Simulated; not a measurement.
# La2Ga2Sb4, a composed functional: a self-consistent calculation at fixed positions

Program: an electronic-structure code (development build), plane waves with its own PAW datasets. The cell is a known structure type with other elements put in, then strained and with its atoms displaced. It was generated, and needn't be a real material.

## Input

Lengths are in Å, energies in eV and positions fractional. Keys for the starting density, mixing and convergence are left out.

```yaml
crystal:
  lattice:
    - [4.251263, 0.032085, -0.193611]
    - [2.043373, -10.772241, 0.033464]
    - [0.194653, 0.051086, -4.298935]
  atoms:
    - { symbol: La, position: [0.13693, 0.717243, 0.762744] }
    - { symbol: La, position: [0.862596, 0.273023, 0.26022] }
    - { symbol: Ga, position: [0.133907, 0.997165, 0.995408] }
    - { symbol: Ga, position: [0.844214, 0.004487, 0.477844] }
    - { symbol: Sb, position: [0.365237, 0.187814, 0.739339] }
    - { symbol: Sb, position: [0.565773, 0.817377, 0.246903] }
    - { symbol: Sb, position: [0.749608, 0.503049, 0.738339] }
    - { symbol: Sb, position: [0.246966, 0.505181, 0.260467] }
kpoints:
  mp_grid: { grid: [4, 2, 4], shift: [0.0, 0.5, 0.5] }
magnetization:
  spin_polarized: false
scf:
  occupations: { method: fermi_dirac }
  lower_state_search: "off"
hamiltonian:
  pseudopotentials: { kind: paw }
  xc: { exchange: pbe, correlation: pbe }
basis:
  ecutwfc: 420
```

## Result

- Free energy: -46008.2587 eV per cell, -5751.0323 eV per atom (its zero depends on the PAW datasets)
- Energy extrapolated to zero smearing: -46008.2125 eV per cell
- Valence electrons: 108
- k-points at the start of the run: 16
- Spin: not polarised

Electrons near each atom are the smooth valence density's integral over a sphere (radii in Å: La 1.40, Ga 1.40, Sb 1.40). The spheres may overlap, only waves up to 11 Å⁻¹ are summed, and the values aren't ionic charges.

| Atom | Electrons |
|---|---|
| La 1 | 8.37 |
| La 2 | 8.36 |
| Ga 3 | 12.16 |
| Ga 4 | 12.12 |
| Sb 5 | 13.32 |
| Sb 6 | 13.25 |
| Sb 7 | 13.26 |
| Sb 8 | 13.26 |

Long-wave Fourier components of the smooth valence density, as the integral over the cell of the density times exp(-iG·r), in electrons:

| h k l | d, Å | Re | Im |
|---|---|---|---|
| 0 1 0 | 10.785 | 4.36 | 0.32 |
| 0 2 0 | 5.393 | 15.9 | -1.85 |
| 0 0 1 | 4.285 | -1.90 | -1.18 |
| 1 0 0 | 4.169 | 3.64 | -3.01 |
| 1 1 0 | 4.148 | 2.35 | -2.72 |
| 0 1 -1 | 4.014 | -6.93 | 4.02 |
| 0 1 1 | 3.951 | 9.71 | 0.31 |
| 1 -1 0 | 3.673 | 6.81 | 2.22 |
| 1 2 0 | 3.629 | 6.17 | 0.67 |
| 0 3 0 | 3.595 | -14.2 | 2.70 |
| 0 2 -1 | 3.393 | -18.1 | 2.63 |
| 0 2 1 | 3.318 | 15.8 | 0.00 |
| 1 0 1 | 3.138 | 1.31 | -12.9 |
| 1 1 1 | 3.114 | 5.24 | -16.8 |

This state isn't known to be the ground state.
